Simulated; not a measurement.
# Np2Ir4, PBE +U: a self-consistent calculation at fixed positions

Program: an electronic-structure code (development build), plane waves with its own PAW datasets. The cell matches entry 1523574 of the Crystallography Open Database, at 1.023 times its volume per atom.

## Input

Lengths are in Å, energies in eV and positions fractional. Keys for the starting density, mixing and convergence are left out.

```yaml
crystal:
  lattice:
    - [0.0, 3.76965236, 3.76965236]
    - [3.76965236, 0.0, 3.76965236]
    - [3.76965236, 3.76965236, 0.0]
  atoms:
    - { symbol: Np, position: [0.0, 0.0, 0.0] }
    - { symbol: Np, position: [0.25, 0.25, 0.25] }
    - { symbol: Ir, position: [0.625, 0.625, 0.625] }
    - { symbol: Ir, position: [0.125, 0.625, 0.625] }
    - { symbol: Ir, position: [0.625, 0.625, 0.125] }
    - { symbol: Ir, position: [0.625, 0.125, 0.625] }
kpoints:
  mp_grid: { grid: [4, 4, 4], shift: [0.0, 0.0, 0.0] }
magnetization:
  spin_polarized: true
scf:
  occupations: { method: fermi_dirac }
hamiltonian:
  pseudopotentials: { kind: paw }
  xc: pbe
  hubbard:
    projectors: all-electron-ortho-atomic
    sites: [{ species: Ir, l: d, u: 4.22, j: 0.74 }]
basis:
  ecutwfc: 420
```

## Result

- Free energy: -76862.2274 eV per cell, -12810.3712 eV per atom (its zero depends on the PAW datasets)
- Energy extrapolated to zero smearing: -76862.0095 eV per cell
- Valence electrons: 98
- k-points at the start of the run: 8
- Spin: collinear
- Total spin moment of the cell: about 6.8 μB

Electrons near each atom are the smooth valence density's integral over a sphere (radii in Å: Np 1.40, Ir 1.40). The spheres may overlap, only waves up to 11 Å⁻¹ are summed, and the values aren't ionic charges. The spin moments are the program's own, from other spheres that don't overlap.

| Atom | Electrons | Spin moment, μB |
|---|---|---|
| Np 1 | 12.14 | 3.50 |
| Np 2 | 12.14 | 3.50 |
| Ir 3 | 16.26 | -0.26 |
| Ir 4 | 16.26 | -0.26 |
| Ir 5 | 16.26 | -0.26 |
| Ir 6 | 16.26 | -0.26 |

Long-wave Fourier components of the smooth valence density, as the integral over the cell of the density times exp(-iG·r), in electrons:

| h k l | d, Å | Re | Im |
|---|---|---|---|
| 0 0 1 | 4.353 | -8.73 | 8.73 |
| 0 1 0 | 4.353 | -8.73 | 8.73 |
| 1 0 0 | 4.353 | -8.73 | 8.73 |
| 1 1 1 | 4.353 | -8.73 | -8.73 |
| 0 1 -1 | 2.666 | 10.7 | 0.00 |
| 1 0 -1 | 2.666 | 10.7 | 0.00 |
| 1 1 2 | 2.666 | 10.7 | 0.00 |
| 1 2 1 | 2.666 | 10.7 | 0.00 |
| 1 -1 0 | 2.666 | 10.7 | 0.00 |
| 2 1 1 | 2.666 | 10.7 | 0.00 |
| 0 1 2 | 2.273 | 14.0 | 14.0 |
| 0 2 1 | 2.273 | 14.0 | 14.0 |
| 1 0 2 | 2.273 | 14.0 | 14.0 |
| 1 1 -1 | 2.273 | 14.0 | -14.0 |

This state isn't known to be the ground state. An open f shell has many self-consistent states, and a run often ends in a higher one.
